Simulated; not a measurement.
# Rb4Cl12Pb2Te, r2SCAN: a self-consistent calculation at fixed positions

Program: an electronic-structure code (development build), plane waves with its own PAW datasets. The cell is a crystal's, with a point defect. It was generated, and needn't be a real material.

## Input

Lengths are in Å, energies in eV and positions fractional. Keys for the starting density, mixing and convergence are left out.

```yaml
crystal:
  lattice:
    - [-10.186662, 5.286316, 5.078882]
    - [5.011973, -0.127818, 5.043984]
    - [4.938712, 5.031636, -0.054557]
  atoms:
    - { symbol: Rb, position: [0.12682, 0.355566, 0.402115] }
    - { symbol: Rb, position: [0.623736, 0.882141, 0.88217] }
    - { symbol: Rb, position: [0.376374, 0.128001, 0.116359] }
    - { symbol: Rb, position: [0.88182, 0.623636, 0.623993] }
    - { symbol: Cl, position: [0.384046, 0.599655, 0.667177] }
    - { symbol: Cl, position: [0.887913, 0.162257, 0.122522] }
    - { symbol: Cl, position: [0.108934, 0.922751, 0.33735] }
    - { symbol: Cl, position: [0.6105, 0.407801, 0.827319] }
    - { symbol: Cl, position: [0.129403, 0.859726, 0.877498] }
    - { symbol: Cl, position: [0.618188, 0.345933, 0.415657] }
    - { symbol: Cl, position: [0.382533, 0.658617, 0.153761] }
    - { symbol: Cl, position: [0.880144, 0.133051, 0.680007] }
    - { symbol: Cl, position: [0.144165, 0.359261, 0.879813] }
    - { symbol: Cl, position: [0.610931, 0.856123, 0.38707] }
    - { symbol: Cl, position: [0.366667, 0.138276, 0.629352] }
    - { symbol: Cl, position: [0.88511, 0.623149, 0.110292] }
    - { symbol: Pb, position: [0.994806, 0.992579, 0.010591] }
    - { symbol: Pb, position: [0.509828, 0.534234, 0.481949] }
    - { symbol: Te, position: [0.796537, 0.355196, 0.173527] }
kpoints:
  mp_grid: { grid: [2, 3, 3], shift: [0.0, 0.5, 0.0] }
magnetization:
  spin_polarized: false
scf:
  occupations: { method: fermi_dirac }
  lower_state_search: "off"
hamiltonian:
  pseudopotentials: { kind: paw }
  xc: r2scan
basis:
  ecutwfc: 500
```

## Result

- Free energy: -56964.9349 eV per cell, -2998.1545 eV per atom (its zero depends on the PAW datasets)
- Energy extrapolated to zero smearing: -56964.9177 eV per cell
- Valence electrons: 164
- k-points at the start of the run: 10
- Spin: not polarised

Electrons near each atom are the smooth valence density's integral over a sphere (radii in Å: Rb 1.40, Cl 1.28, Pb 1.40, Te 1.40). The spheres may overlap, only waves up to 11 Å⁻¹ are summed, and the values aren't ionic charges.

| Atom | Electrons |
|---|---|
| Rb 1 | 7.44 |
| Rb 2 | 7.44 |
| Rb 3 | 7.45 |
| Rb 4 | 7.44 |
| Cl 5 | 6.25 |
| Cl 6 | 6.47 |
| Cl 7 | 6.38 |
| Cl 8 | 6.38 |
| Cl 9 | 6.19 |
| Cl 10 | 6.29 |
| Cl 11 | 6.28 |
| Cl 12 | 6.39 |
| Cl 13 | 6.23 |
| Cl 14 | 6.46 |
| Cl 15 | 6.20 |
| Cl 16 | 7.16 |
| Pb 17 | 12.41 |
| Pb 18 | 12.48 |
| Te 19 | 15.17 |

Long-wave Fourier components of the smooth valence density, as its integral over the cell times exp(-iG·r), in electrons:

| h k l | d, Å | Re | Im |
|---|---|---|---|
| 1 0 0 | 11.852 | 3.73 | 13.3 |
| 0 1 0 | 6.139 | -7.95 | -11.1 |
| 0 0 1 | 6.126 | 7.14 | -9.18 |
| 1 -1 -1 | 6.000 | -4.08 | -14.1 |
| 1 -1 0 | 5.940 | 14.0 | -2.87 |
| 2 0 0 | 5.926 | 16.9 | 6.86 |
| 1 0 -1 | 5.828 | 17.1 | 8.54 |
| 0 1 1 | 5.745 | 14.1 | 0.15 |
| 1 0 1 | 5.124 | 31.2 | -0.75 |
| 1 1 0 | 5.066 | 24.4 | -16.3 |
| 2 -1 -1 | 5.032 | 28.3 | -0.18 |
| 2 -1 0 | 4.747 | 0.93 | -18.1 |
| 2 0 -1 | 4.639 | -11.3 | 4.24 |
| 1 1 1 | 4.610 | -8.43 | -8.66 |

This state isn't known to be the ground state.
